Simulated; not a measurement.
# MoS2, a composed functional: a self-consistent calculation at fixed positions

Program: an electronic-structure code (development build), plane waves with its own PAW datasets. The cell matches entry 1535540 of the Crystallography Open Database, at 1.040 times its volume per atom.

## Input

Lengths are in Å, energies in eV and positions fractional. Keys for the starting density, mixing and convergence are left out.

```yaml
crystal:
  lattice:
    - [1.60105967, 0.92436876, 6.19143961]
    - [-1.60105967, 0.92436876, 6.19143961]
    - [0.0, -1.84874765, 6.19143961]
  atoms:
    - { symbol: Mo, position: [0.0, 0.0, 0.0], spin: 2.0 }
    - { symbol: S, position: [0.25, 0.25, 0.25] }
    - { symbol: S, position: [0.417, 0.417, 0.417] }
kpoints:
  mp_grid: { grid: [4, 4, 4], shift: [0, 0, 0] }
magnetization:
  spin_polarized: true
scf:
  occupations: { method: fermi_dirac }
hamiltonian:
  pseudopotentials: { kind: paw }
  xc: { exchange: pbesol, correlation: pbesol, exx: { coeff: 0.207 } }
basis:
  ecutwfc: 420
```

## Result

The hybrid ran on the mesh above. Its free energy and density were then corrected to a 7×7×7 mesh, by adding the change that a PBEsol run showed between the two meshes.

- Free energy: -6694.4827 eV per cell, -2231.4942 eV per atom (its zero depends on the PAW datasets)
- Valence electrons: 26
- k-points at the start of the run: 13
- Spin: collinear, with every site's spin moment under 0.01 μB

Electrons near each atom are the smooth valence density's integral over a sphere (radii in Å: Mo 1.40, S 1.32). The spheres may overlap, only waves up to 11 Å⁻¹ are summed, and the values aren't ionic charges.

| Atom | Electrons |
|---|---|
| Mo 1 | 12.87 |
| S 2 | 5.46 |
| S 3 | 5.45 |

Long-wave Fourier components of the smooth valence density, as its integral over the cell times exp(-iG·r), in electrons:

| h k l | d, Å | Re | Im |
|---|---|---|---|
| 1 1 1 | 6.191 | 11.9 | 0.00 |
| 2 2 2 | 3.096 | 2.49 | 0.03 |
| 0 0 1 | 2.743 | 5.03 | -3.31 |
| 0 1 0 | 2.743 | 5.03 | -3.31 |
| 1 0 0 | 2.743 | 5.03 | -3.31 |
| 1 0 1 | 2.657 | 5.64 | 1.78 |
| 0 1 1 | 2.657 | 5.64 | 1.78 |
| 1 1 0 | 2.657 | 5.64 | 1.78 |
| 1 1 2 | 2.381 | 6.46 | 1.33 |
| 2 1 1 | 2.381 | 6.46 | 1.33 |
| 1 2 1 | 2.381 | 6.46 | 1.33 |
| 2 1 2 | 2.222 | 6.16 | -1.85 |
| 1 2 2 | 2.222 | 6.16 | -1.85 |
| 2 2 1 | 2.222 | 6.16 | -1.85 |

This state isn't known to be the ground state.
